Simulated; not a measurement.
# LaCuB3, ωPBEh: a self-consistent calculation at fixed positions

Program: an electronic-structure code (development build), plane waves with its own PAW datasets. The cell is a known structure type with other elements put in, then strained and with its atoms displaced. It was generated, and needn't be a real material.

## Input

Lengths are in Å, energies in eV and positions fractional. Keys for the starting density, mixing and convergence are left out.

```yaml
crystal:
  lattice:
    - [-0.024657, 3.715836, 0.011701]
    - [3.675495, -0.024657, 0.01626]
    - [1.80559, 1.83132, -4.503715]
  atoms:
    - { symbol: La, position: [0.14996, 0.135734, 0.723308] }
    - { symbol: Cu, position: [0.543406, 0.532279, 0.933411], spin: 1.0 }
    - { symbol: B, position: [0.847857, 0.365843, 0.267801] }
    - { symbol: B, position: [0.388913, 0.88789, 0.204146] }
    - { symbol: B, position: [0.727001, 0.730348, 0.483312] }
kpoints:
  mp_grid: { grid: [3, 3, 2], shift: [0, 0, 0] }
magnetization:
  spin_polarized: true
scf:
  occupations: { method: fermi_dirac }
hamiltonian:
  pseudopotentials: { kind: paw }
  xc: wpbeh
basis:
  ecutwfc: 420
```

## Result

The hybrid ran on the mesh above. Its free energy and density were then corrected to a 5×5×4 mesh, by adding the change that a PBE run showed between the two meshes.

- Free energy: -13340.4418 eV per cell, -2668.0884 eV per atom (its zero depends on the PAW datasets)
- Valence electrons: 39
- k-points at the start of the run: 10
- Spin: collinear, with every site's spin moment under 0.01 μB

Electrons near each atom are the smooth valence density's integral over a sphere (radii in Å: La 1.40, Cu 1.40, B 1.15). The spheres may overlap, only waves up to 11 Å⁻¹ are summed, and the values aren't ionic charges.

| Atom | Electrons |
|---|---|
| La 1 | 8.41 |
| Cu 2 | 19.21 |
| B 3 | 2.53 |
| B 4 | 2.49 |
| B 5 | 2.72 |

Long-wave Fourier components of the smooth valence density, as its integral over the cell times exp(-iG·r), in electrons:

| h k l | d, Å | Re | Im |
|---|---|---|---|
| 0 0 1 | 4.518 | 12.4 | 9.28 |
| 1 0 0 | 3.444 | -12.6 | 2.07 |
| 1 0 1 | 3.429 | -11.6 | -0.52 |
| 0 1 0 | 3.415 | -11.9 | 0.85 |
| 0 1 1 | 3.394 | -11.3 | -0.77 |
| 1 -1 0 | 2.631 | 15.6 | -1.32 |
| 1 1 1 | 2.596 | 15.4 | -0.79 |
| 1 0 -1 | 2.347 | -12.2 | 5.97 |
| 0 1 -1 | 2.340 | -11.9 | 5.68 |
| 1 0 2 | 2.332 | -13.2 | -4.55 |
| 0 1 2 | 2.319 | -11.9 | -5.95 |
| 1 -1 1 | 2.275 | 10.6 | 7.69 |
| 1 -1 -1 | 2.271 | 9.68 | -9.21 |
| 1 1 0 | 2.261 | 9.93 | -9.35 |

This state isn't known to be the ground state.
